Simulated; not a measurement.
# Li4Ge2Au2TeIBi, PBE: a self-consistent calculation at fixed positions

Program: an electronic-structure code (development build), plane waves with its own PAW datasets. The cell is a stack of two films. It was generated, and needn't be a real material.

## Input

Lengths are in Å, energies in eV and positions fractional. Keys for the starting density, mixing and convergence are left out.

```yaml
crystal:
  lattice:
    - [4.380536, -0.141615, -0.074902]
    - [-0.211475, 6.352244, 0.011371]
    - [-0.143506, 0.014588, 8.539]
  atoms:
    - { symbol: Li, position: [0.33606, 0.115111, 0.150691] }
    - { symbol: Li, position: [0.835369, 0.654215, 0.384691] }
    - { symbol: Li, position: [0.861335, 0.408105, 0.124797] }
    - { symbol: Li, position: [0.367116, 0.894916, 0.377833] }
    - { symbol: Ge, position: [0.850557, 0.915029, 0.110417] }
    - { symbol: Ge, position: [0.368455, 0.413121, 0.38734] }
    - { symbol: Au, position: [0.35852, 0.660982, 0.145428] }
    - { symbol: Au, position: [0.852571, 0.143731, 0.360943] }
    - { symbol: Te, position: [0.51694, 0.549457, 0.587116] }
    - { symbol: I, position: [0.523341, 0.887068, 0.901205] }
    - { symbol: Bi, position: [0.014336, 0.152726, 0.725363] }
kpoints:
  mp_grid: { grid: [4, 3, 2], shift: [0.5, 0.0, 0.0] }
magnetization:
  spin_polarized: false
scf:
  occupations: { method: fermi_dirac }
  lower_state_search: "off"
hamiltonian:
  pseudopotentials: { kind: paw }
  xc: pbe
basis:
  ecutwfc: 420
```

## Result

- Free energy: -62592.5284 eV per cell, -5690.2299 eV per atom (its zero depends on the PAW datasets)
- Energy extrapolated to zero smearing: -62592.4611 eV per cell
- Valence electrons: 126
- k-points at the start of the run: 12
- Spin: not polarised

Electrons near each atom are the smooth valence density's integral over a sphere (radii in Å: Li 1.40, Ge 1.40, Au 1.40, Te 1.40, I 1.40, Bi 1.40). The spheres may overlap, only waves up to 11 Å⁻¹ are summed, and the values aren't ionic charges.

| Atom | Electrons |
|---|---|
| Li 1 | 2.91 |
| Li 2 | 3.05 |
| Li 3 | 2.71 |
| Li 4 | 2.90 |
| Ge 5 | 13.33 |
| Ge 6 | 13.74 |
| Au 7 | 18.02 |
| Au 8 | 17.89 |
| Te 9 | 14.69 |
| I 10 | 15.32 |
| Bi 11 | 12.73 |

Long-wave Fourier components of the smooth valence density, as its integral over the cell times exp(-iG·r), in electrons:

| h k l | d, Å | Re | Im |
|---|---|---|---|
| 0 0 1 | 8.535 | -2.92 | -22.4 |
| 0 1 0 | 6.342 | 7.21 | 5.00 |
| 0 1 1 | 5.095 | 24.8 | 31.7 |
| 0 1 -1 | 5.086 | 18.4 | 21.7 |
| 1 0 0 | 4.372 | -15.6 | 3.44 |
| 0 0 2 | 4.268 | -3.52 | -1.42 |
| 1 0 -1 | 3.945 | -0.66 | 0.92 |
| 1 0 1 | 3.839 | -1.70 | -2.27 |
| 1 -1 0 | 3.715 | 18.9 | 47.1 |
| 0 1 2 | 3.544 | 13.5 | 24.3 |
| 0 1 -2 | 3.538 | -27.1 | -2.52 |
| 1 1 0 | 3.494 | 29.7 | -3.62 |
| 1 -1 -1 | 3.444 | -24.5 | 2.55 |
| 1 -1 1 | 3.370 | -8.75 | 6.21 |

This state isn't known to be the ground state.
